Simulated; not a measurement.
# Sr4Zn4Sb6, PBE: a self-consistent calculation at fixed positions

Program: an electronic-structure code (development build), plane waves with its own PAW datasets. The cell is a known structure type with other elements put in, at an estimated volume. It was generated, and needn't be a real material.

## Input

Lengths are in Å, energies in eV and positions fractional. Keys for the starting density, mixing and convergence are left out.

```yaml
crystal:
  lattice:
    - [0.0, 4.440661, 0.0]
    - [8.419329, -2.220331, 0.0]
    - [-1.073303, 2.220331, -10.011015]
  atoms:
    - { symbol: Sr, position: [0.26694, 0.86979, 0.33591] }
    - { symbol: Sr, position: [0.73306, 0.13021, 0.66409] }
    - { symbol: Sr, position: [0.39248, 0.73675, 0.95179] }
    - { symbol: Sr, position: [0.60752, 0.26325, 0.04821] }
    - { symbol: Zn, position: [0.03802, 0.76172, 0.68568] }
    - { symbol: Zn, position: [0.96198, 0.23828, 0.31432] }
    - { symbol: Zn, position: [0.4113, 0.4737, 0.6511] }
    - { symbol: Zn, position: [0.5887, 0.5263, 0.3489] }
    - { symbol: Sb, position: [0.07517, 0.02567, 0.87533] }
    - { symbol: Sb, position: [0.92483, 0.97433, 0.12467] }
    - { symbol: Sb, position: [0.15194, 0.50662, 0.20274] }
    - { symbol: Sb, position: [0.84806, 0.49338, 0.79726] }
    - { symbol: Sb, position: [0.3892, 0.23654, 0.45814] }
    - { symbol: Sb, position: [0.6108, 0.76346, 0.54186] }
kpoints:
  mp_grid: { grid: [4, 2, 2], shift: [0.0, 0.5, 0.0] }
magnetization:
  spin_polarized: false
scf:
  occupations: { method: fermi_dirac }
  lower_state_search: "off"
hamiltonian:
  pseudopotentials: { kind: paw }
  xc: pbe
basis:
  ecutwfc: 420
```

## Result

- Free energy: -66367.8628 eV per cell, -4740.5616 eV per atom (its zero depends on the PAW datasets)
- Energy extrapolated to zero smearing: -66367.8340 eV per cell
- Valence electrons: 178
- k-points at the start of the run: 8
- Spin: not polarised

Electrons near each atom are the smooth valence density's integral over a sphere (radii in Å: Sr 1.40, Zn 1.40, Sb 1.40). The spheres may overlap, only waves up to 11 Å⁻¹ are summed, and the values aren't ionic charges.

| Atom | Electrons |
|---|---|
| Sr 1 | 8.12 |
| Sr 2 | 8.12 |
| Sr 3 | 8.04 |
| Sr 4 | 8.04 |
| Zn 5 | 11.31 |
| Zn 6 | 11.31 |
| Zn 7 | 11.29 |
| Zn 8 | 11.29 |
| Sb 9 | 13.32 |
| Sb 10 | 13.32 |
| Sb 11 | 13.33 |
| Sb 12 | 13.33 |
| Sb 13 | 13.34 |
| Sb 14 | 13.34 |

Long-wave Fourier components of the smooth valence density, as its integral over the cell times exp(-iG·r), in electrons:

| h k l | d, Å | Re | Im |
|---|---|---|---|
| 0 0 1 | 10.011 | -13.4 | 0.00 |
| 0 1 0 | 8.371 | -8.20 | 0.00 |
| 0 1 -1 | 6.788 | 28.2 | 0.00 |
| 0 1 1 | 6.109 | -1.04 | 0.00 |
| 0 0 2 | 5.005 | -15.0 | 0.00 |
| 0 1 -2 | 4.513 | 10.1 | 0.00 |
| 1 -1 1 | 4.221 | 6.87 | 0.00 |
| 1 0 0 | 4.221 | 6.87 | 0.00 |
| 0 2 0 | 4.186 | 7.37 | 0.00 |
| 1 0 1 | 4.174 | 18.0 | 0.00 |
| 1 -1 0 | 4.174 | 18.0 | 0.00 |
| 0 1 2 | 4.108 | 31.4 | 0.00 |
| 0 2 -1 | 4.017 | 22.1 | 0.00 |
| 0 2 1 | 3.723 | 31.6 | 0.00 |

This state isn't known to be the ground state.
